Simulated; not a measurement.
# NaRb3Zn2F8, a composed functional: a self-consistent calculation at fixed positions

Program: an electronic-structure code (development build), plane waves with its own PAW datasets. The cell is a known structure type with other elements put in, at an estimated volume. It was generated, and needn't be a real material.

## Input

Lengths are in Å, energies in eV and positions fractional. Keys for the starting density, mixing and convergence are left out.

```yaml
crystal:
  lattice:
    - [5.993074, 0.0, 0.0]
    - [-2.996537, 5.190157, 0.0]
    - [0.0, 0.0, 7.800804]
  atoms:
    - { symbol: Na, position: [0.0, 0.0, 0.0] }
    - { symbol: Rb, position: [0.0, 0.0, 0.5] }
    - { symbol: Rb, position: [0.3333, 0.6667, 0.145] }
    - { symbol: Rb, position: [0.6667, 0.3333, 0.855] }
    - { symbol: Zn, position: [0.3333, 0.6667, 0.743] }
    - { symbol: Zn, position: [0.6667, 0.3333, 0.257] }
    - { symbol: F, position: [0.3333, 0.6667, 0.542] }
    - { symbol: F, position: [0.6667, 0.3333, 0.458] }
    - { symbol: F, position: [0.188, 0.812, 0.827] }
    - { symbol: F, position: [0.188, 0.376, 0.827] }
    - { symbol: F, position: [0.624, 0.812, 0.827] }
    - { symbol: F, position: [0.812, 0.188, 0.173] }
    - { symbol: F, position: [0.376, 0.188, 0.173] }
    - { symbol: F, position: [0.812, 0.624, 0.173] }
kpoints:
  mp_grid: { grid: [4, 4, 3], shift: [0.0, 0.0, 0.5] }
magnetization:
  spin_polarized: false
scf:
  occupations: { method: fermi_dirac, width: 0.0326 }
  lower_state_search: "off"
hamiltonian:
  pseudopotentials: { kind: paw }
  xc: { exchange: { rpbe: 0.49, b88: 0.51 }, correlation: pbesol }
basis:
  ecutwfc: 420
```

## Result

- Free energy: -24504.8388 eV per cell, -1750.3456 eV per atom (its zero depends on the PAW datasets)
- Energy extrapolated to zero smearing: -24504.8388 eV per cell
- Valence electrons: 116
- k-points at the start of the run: 17
- Spin: not polarised

Electrons near each atom are the smooth valence density's integral over a sphere (radii in Å: Na 1.40, Rb 1.40, Zn 1.40, F 0.96). The spheres may overlap, only waves up to 11 Å⁻¹ are summed, and the values aren't ionic charges.

| Atom | Electrons |
|---|---|
| Na 1 | 8.32 |
| Rb 2 | 7.43 |
| Rb 3 | 7.47 |
| Rb 4 | 7.47 |
| Zn 5 | 15.85 |
| Zn 6 | 15.85 |
| F 7 | 6.90 |
| F 8 | 6.90 |
| F 9 | 6.87 |
| F 10 | 6.87 |
| F 11 | 6.87 |
| F 12 | 6.87 |
| F 13 | 6.87 |
| F 14 | 6.87 |

Long-wave Fourier components of the smooth valence density, as its integral over the cell times exp(-iG·r), in electrons:

| h k l | d, Å | Re | Im |
|---|---|---|---|
| 0 0 1 | 7.801 | 15.1 | 0.00 |
| 1 0 0 | 5.190 | -8.45 | 0.00 |
| 0 1 0 | 5.190 | -8.45 | 0.00 |
| 1 -1 0 | 5.190 | -8.48 | 0.00 |
| 1 0 1 | 4.321 | 29.5 | 0.00 |
| 1 0 -1 | 4.321 | -19.7 | 0.00 |
| 0 1 1 | 4.321 | -19.7 | 0.00 |
| 0 1 -1 | 4.321 | 29.5 | 0.00 |
| 1 -1 1 | 4.321 | -19.7 | 0.00 |
| 1 -1 -1 | 4.321 | 29.5 | 0.00 |
| 0 0 2 | 3.900 | -19.0 | 0.00 |
| 0 1 2 | 3.118 | 18.4 | 0.00 |
| 0 1 -2 | 3.118 | 12.6 | 0.00 |
| 1 0 2 | 3.118 | 12.6 | 0.00 |

This state isn't known to be the ground state.
